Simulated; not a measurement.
# Ag2F8Sn2, PBE: a self-consistent calculation at fixed positions

Program: an electronic-structure code (development build), plane waves with its own PAW datasets. The cell is a known structure type with other elements put in, at an estimated volume. It was generated, and needn't be a real material.

## Input

Lengths are in Å, energies in eV and positions fractional. Keys for the starting density, mixing and convergence are left out.

```yaml
crystal:
  lattice:
    - [0.0, 6.008416, 0.0]
    - [6.008416, 0.0, 0.0]
    - [3.004208, 3.004208, -5.611374]
  atoms:
    - { symbol: Ag, position: [0.25, 0.25, 0.5] }
    - { symbol: Ag, position: [0.75, 0.75, 0.5] }
    - { symbol: F, position: [0.5478, 0.0478, 0.2392] }
    - { symbol: F, position: [0.0478, 0.213, 0.2392] }
    - { symbol: F, position: [0.213, 0.713, 0.2392] }
    - { symbol: F, position: [0.713, 0.5478, 0.2392] }
    - { symbol: F, position: [0.9522, 0.787, 0.7608] }
    - { symbol: F, position: [0.4522, 0.9522, 0.7608] }
    - { symbol: F, position: [0.287, 0.4522, 0.7608] }
    - { symbol: F, position: [0.787, 0.287, 0.7608] }
    - { symbol: Sn, position: [0.5, 0.0, 0.0] }
    - { symbol: Sn, position: [0.0, 0.5, 0.0] }
kpoints:
  mp_grid: { grid: [4, 4, 3], shift: [0.0, 0.0, 0.5] }
magnetization:
  spin_polarized: false
scf:
  occupations: { method: fermi_dirac }
  lower_state_search: "off"
hamiltonian:
  pseudopotentials: { kind: paw }
  xc: pbe
basis:
  ecutwfc: 420
```

## Result

- Free energy: -33693.9193 eV per cell, -2807.8266 eV per atom (its zero depends on the PAW datasets)
- Energy extrapolated to zero smearing: -33693.8764 eV per cell
- Valence electrons: 122
- k-points at the start of the run: 17
- Spin: not polarised

Electrons near each atom are the smooth valence density's integral over a sphere (radii in Å: Ag 1.40, F 0.96, Sn 1.40). The spheres may overlap, only waves up to 11 Å⁻¹ are summed, and the values aren't ionic charges.

| Atom | Electrons |
|---|---|
| Ag 1 | 17.70 |
| Ag 2 | 17.70 |
| F 3 | 6.70 |
| F 4 | 6.70 |
| F 5 | 6.70 |
| F 6 | 6.70 |
| F 7 | 6.70 |
| F 8 | 6.70 |
| F 9 | 6.70 |
| F 10 | 6.70 |
| Sn 11 | 12.66 |
| Sn 12 | 12.66 |

Long-wave Fourier components of the smooth valence density, as its integral over the cell times exp(-iG·r), in electrons:

| h k l | d, Å | Re | Im |
|---|---|---|---|
| 0 0 1 | 5.611 | -7.11 | 0.00 |
| 1 1 1 | 4.249 | -1.98 | 0.00 |
| 1 -1 0 | 4.249 | -1.98 | 0.00 |
| 1 1 0 | 3.387 | -45.7 | 0.00 |
| 1 -1 1 | 3.387 | -45.7 | 0.00 |
| 1 -1 -1 | 3.387 | -45.7 | 0.00 |
| 1 1 2 | 3.387 | -45.7 | 0.00 |
| 0 2 1 | 3.004 | 19.3 | 0.00 |
| 2 0 1 | 3.004 | 19.3 | 0.00 |
| 0 0 2 | 2.806 | -2.48 | 0.00 |
| 0 2 0 | 2.648 | -10.1 | 0.00 |
| 2 0 0 | 2.648 | -10.1 | 0.00 |
| 0 2 2 | 2.648 | -10.1 | 0.00 |
| 2 0 2 | 2.648 | -10.1 | 0.00 |

This state isn't known to be the ground state.
